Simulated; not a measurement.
# S6P2Ag2, PBE: a self-consistent calculation at fixed positions

Program: an electronic-structure code (development build), plane waves with its own PAW datasets. The cell is strained, with displaced atoms. It was generated, and needn't be a real material.

## Input

Lengths are in Å, energies in eV and positions fractional. Keys for the starting density, mixing and convergence are left out.

```yaml
crystal:
  lattice:
    - [5.435557, 3.435233, 0.031882]
    - [5.452444, -3.462283, 0.011873]
    - [1.512096, -3.467948, -5.224389]
  atoms:
    - { symbol: S, position: [0.181608, 0.10503, 0.077401] }
    - { symbol: S, position: [0.833572, 0.838384, 0.981034] }
    - { symbol: P, position: [0.328156, 0.952861, 0.397825] }
    - { symbol: P, position: [0.651017, 0.062837, 0.595157] }
    - { symbol: S, position: [0.286164, 0.209402, 0.498814] }
    - { symbol: S, position: [0.708788, 0.785517, 0.511667] }
    - { symbol: S, position: [0.309156, 0.633436, 0.637626] }
    - { symbol: S, position: [0.712827, 0.349446, 0.341461] }
    - { symbol: Ag, position: [0.270743, 0.718071, 0.005016] }
    - { symbol: Ag, position: [0.742565, 0.248576, 0.006635] }
kpoints:
  mp_grid: { grid: [4, 4, 4], shift: [0.0, 0.0, 0.5] }
magnetization:
  spin_polarized: false
scf:
  occupations: { method: fermi_dirac }
  lower_state_search: "off"
hamiltonian:
  pseudopotentials: { kind: paw }
  xc: pbe
basis:
  ecutwfc: 420
```

## Result

- Free energy: -22104.0923 eV per cell, -2210.4092 eV per atom (its zero depends on the PAW datasets)
- Energy extrapolated to zero smearing: -22104.0922 eV per cell
- Valence electrons: 84
- k-points at the start of the run: 32
- Spin: not polarised

Electrons near each atom are the smooth valence density's integral over a sphere (radii in Å: S 1.32, P 1.39, Ag 1.40). The spheres may overlap, only waves up to 11 Å⁻¹ are summed, and the values aren't ionic charges.

| Atom | Electrons |
|---|---|
| S 1 | 5.93 |
| S 2 | 5.46 |
| P 3 | 6.50 |
| P 4 | 5.79 |
| S 5 | 5.76 |
| S 6 | 5.68 |
| S 7 | 5.57 |
| S 8 | 5.51 |
| Ag 9 | 18.02 |
| Ag 10 | 18.08 |

Long-wave Fourier components of the smooth valence density, as the integral over the cell of the density times exp(-iG·r), in electrons:

| h k l | d, Å | Re | Im |
|---|---|---|---|
| 0 1 1 | 5.418 | -8.32 | -0.48 |
| 1 0 0 | 5.379 | -7.34 | -0.18 |
| 1 1 0 | 5.237 | 27.6 | 1.20 |
| 0 0 1 | 5.220 | 21.2 | -3.00 |
| 1 0 -1 | 4.755 | 6.31 | 1.88 |
| 0 1 0 | 4.747 | 5.26 | 0.24 |
| 1 1 1 | 4.337 | 24.6 | 0.66 |
| 1 -1 -1 | 3.449 | -15.4 | 1.75 |
| 1 1 -1 | 3.277 | 33.5 | 3.10 |
| 1 2 1 | 3.214 | -8.92 | -0.98 |
| 0 1 2 | 3.209 | 4.86 | 0.67 |
| 2 1 0 | 3.200 | -8.79 | -0.67 |
| 1 0 1 | 3.190 | 5.04 | -0.07 |
| 1 -1 -2 | 2.885 | -21.2 | 3.36 |

This state isn't known to be the ground state.
